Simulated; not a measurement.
# Y3Ag3Mg3, revPBE: a self-consistent calculation at fixed positions

Program: an electronic-structure code (development build), plane waves with its own PAW datasets. The cell is strained, with displaced atoms. It was generated, and needn't be a real material.

## Input

Lengths are in Å, energies in eV and positions fractional. Keys for the starting density, mixing and convergence are left out.

```yaml
crystal:
  lattice:
    - [3.88866, 6.611571, 0.015937]
    - [-3.621383, 6.457258, -0.044697]
    - [0.032751, -0.008969, 4.304664]
  atoms:
    - { symbol: "Y", position: [0.56053, 0.44889, 0.510928] }
    - { symbol: "Y", position: [0.367534, 0.030568, 0.492544] }
    - { symbol: "Y", position: [0.017467, 0.552033, 0.4806] }
    - { symbol: Ag, position: [0.32906, 0.312326, 0.986615] }
    - { symbol: Ag, position: [0.654891, 0.700961, 0.008836] }
    - { symbol: Ag, position: [0.020133, 0.988809, 0.551057] }
    - { symbol: Mg, position: [0.247328, 0.697518, 0.013288] }
    - { symbol: Mg, position: [0.726299, 0.011141, 0.972555] }
    - { symbol: Mg, position: [0.974592, 0.252068, 0.037367] }
kpoints:
  mp_grid: { grid: [3, 3, 4], shift: [0.5, 0.0, 0.0] }
magnetization:
  spin_polarized: false
scf:
  occupations: { method: fermi_dirac, width: 0.0102 }
  lower_state_search: "off"
hamiltonian:
  pseudopotentials: { kind: paw }
  xc: revpbe
basis:
  ecutwfc: 420
```

## Result

- Free energy: -40128.3421 eV per cell, -4458.7047 eV per atom (its zero depends on the PAW datasets)
- Energy extrapolated to zero smearing: -40128.3409 eV per cell
- Valence electrons: 120
- k-points at the start of the run: 19
- Spin: not polarised

Electrons near each atom are the smooth valence density's integral over a sphere (radii in Å: Y 1.40, Ag 1.40, Mg 1.40). The spheres may overlap, only waves up to 11 Å⁻¹ are summed, and the values aren't ionic charges.

| Atom | Electrons |
|---|---|
| Y 1 | 8.78 |
| Y 2 | 8.86 |
| Y 3 | 8.81 |
| Ag 4 | 18.27 |
| Ag 5 | 18.13 |
| Ag 6 | 18.13 |
| Mg 7 | 9.06 |
| Mg 8 | 8.97 |
| Mg 9 | 9.01 |

Long-wave Fourier components of the smooth valence density, as its integral over the cell times exp(-iG·r), in electrons:

| h k l | d, Å | Re | Im |
|---|---|---|---|
| 1 0 0 | 6.625 | 1.42 | -6.15 |
| 1 1 0 | 6.530 | -1.62 | -0.13 |
| 0 1 0 | 6.395 | 3.12 | -1.10 |
| 0 0 1 | 4.304 | 18.5 | 3.40 |
| 2 1 0 | 3.835 | 30.0 | -4.76 |
| 1 -1 0 | 3.752 | 27.3 | 6.38 |
| 1 2 0 | 3.700 | 21.6 | 3.19 |
| 1 0 1 | 3.629 | -17.8 | 6.44 |
| 1 1 -1 | 3.602 | -15.0 | 0.18 |
| 0 1 -1 | 3.597 | -13.3 | -5.91 |
| 1 0 -1 | 3.591 | -18.0 | 3.62 |
| 1 1 1 | 3.586 | -22.9 | 9.39 |
| 0 1 1 | 3.545 | -11.6 | 5.72 |
| 2 0 0 | 3.313 | 2.54 | -4.20 |

This state isn't known to be the ground state.
